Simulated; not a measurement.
# HgTiCu2S4, r2SCAN: a self-consistent calculation at fixed positions

Program: an electronic-structure code (development build), plane waves with its own PAW datasets. The cell is a known structure type with other elements put in, at an estimated volume. It was generated, and needn't be a real material.

## Input

Lengths are in Å, energies in eV and positions fractional. Keys for the starting density, mixing and convergence are left out.

```yaml
crystal:
  lattice:
    - [0.0, 5.47163797, 0.0]
    - [5.47163797, 0.0, 0.0]
    - [2.73581898, 2.73581898, -5.3247417]
  atoms:
    - { symbol: Hg, position: [0.0, 0.0, 0.0] }
    - { symbol: Ti, position: [0.5, 0.5, 0.0] }
    - { symbol: Cu, position: [0.25, 0.75, 0.5] }
    - { symbol: Cu, position: [0.75, 0.25, 0.5] }
    - { symbol: S, position: [0.60342, 0.60342, 0.27356] }
    - { symbol: S, position: [0.39658, 0.87698, 0.72644] }
    - { symbol: S, position: [0.12302, 0.12302, 0.27356] }
    - { symbol: S, position: [0.87698, 0.39658, 0.72644] }
kpoints:
  mp_grid: { grid: [4, 4, 4], shift: [0.0, 0.0, 0.0] }
magnetization:
  spin_polarized: true
scf:
  occupations: { method: fermi_dirac }
hamiltonian:
  pseudopotentials: { kind: paw }
  xc: r2scan
basis:
  ecutwfc: 500
```

## Result

- Free energy: -33223.4931 eV per cell, -4152.9366 eV per atom (its zero depends on the PAW datasets)
- Energy extrapolated to zero smearing: -33223.4879 eV per cell
- Valence electrons: 94
- k-points at the start of the run: 13
- Spin: collinear, with every site's spin moment under 0.01 μB

Electrons near each atom are the smooth valence density's integral over a sphere (radii in Å: Hg 1.40, Ti 1.40, Cu 1.40, S 1.32). The spheres may overlap, only waves up to 11 Å⁻¹ are summed, and the values aren't ionic charges.

| Atom | Electrons |
|---|---|
| Hg 1 | 18.72 |
| Ti 2 | 10.93 |
| Cu 3 | 18.84 |
| Cu 4 | 18.84 |
| S 5 | 5.50 |
| S 6 | 5.50 |
| S 7 | 5.50 |
| S 8 | 5.50 |

Long-wave Fourier components of the smooth valence density, as its integral over the cell times exp(-iG·r), in electrons:

| h k l | d, Å | Re | Im |
|---|---|---|---|
| 0 0 1 | 5.325 | -10.5 | 0.00 |
| 0 1 0 | 4.867 | 6.18 | 0.00 |
| 0 1 1 | 4.867 | 6.18 | 0.00 |
| 1 0 0 | 4.867 | 6.18 | 0.00 |
| 1 0 1 | 4.867 | 6.18 | 0.00 |
| 1 -1 0 | 3.869 | -8.68 | 0.00 |
| 1 1 1 | 3.869 | -8.68 | 0.00 |
| 1 1 0 | 3.130 | 50.0 | -11.2 |
| 1 1 2 | 3.130 | 50.0 | 11.2 |
| 1 -1 1 | 3.130 | 50.0 | -11.2 |
| 1 -1 -1 | 3.130 | 50.0 | 11.2 |
| 0 1 2 | 2.978 | 5.83 | 0.00 |
| 0 1 -1 | 2.978 | 5.83 | 0.00 |
| 1 0 2 | 2.978 | 5.83 | 0.00 |

This state isn't known to be the ground state.
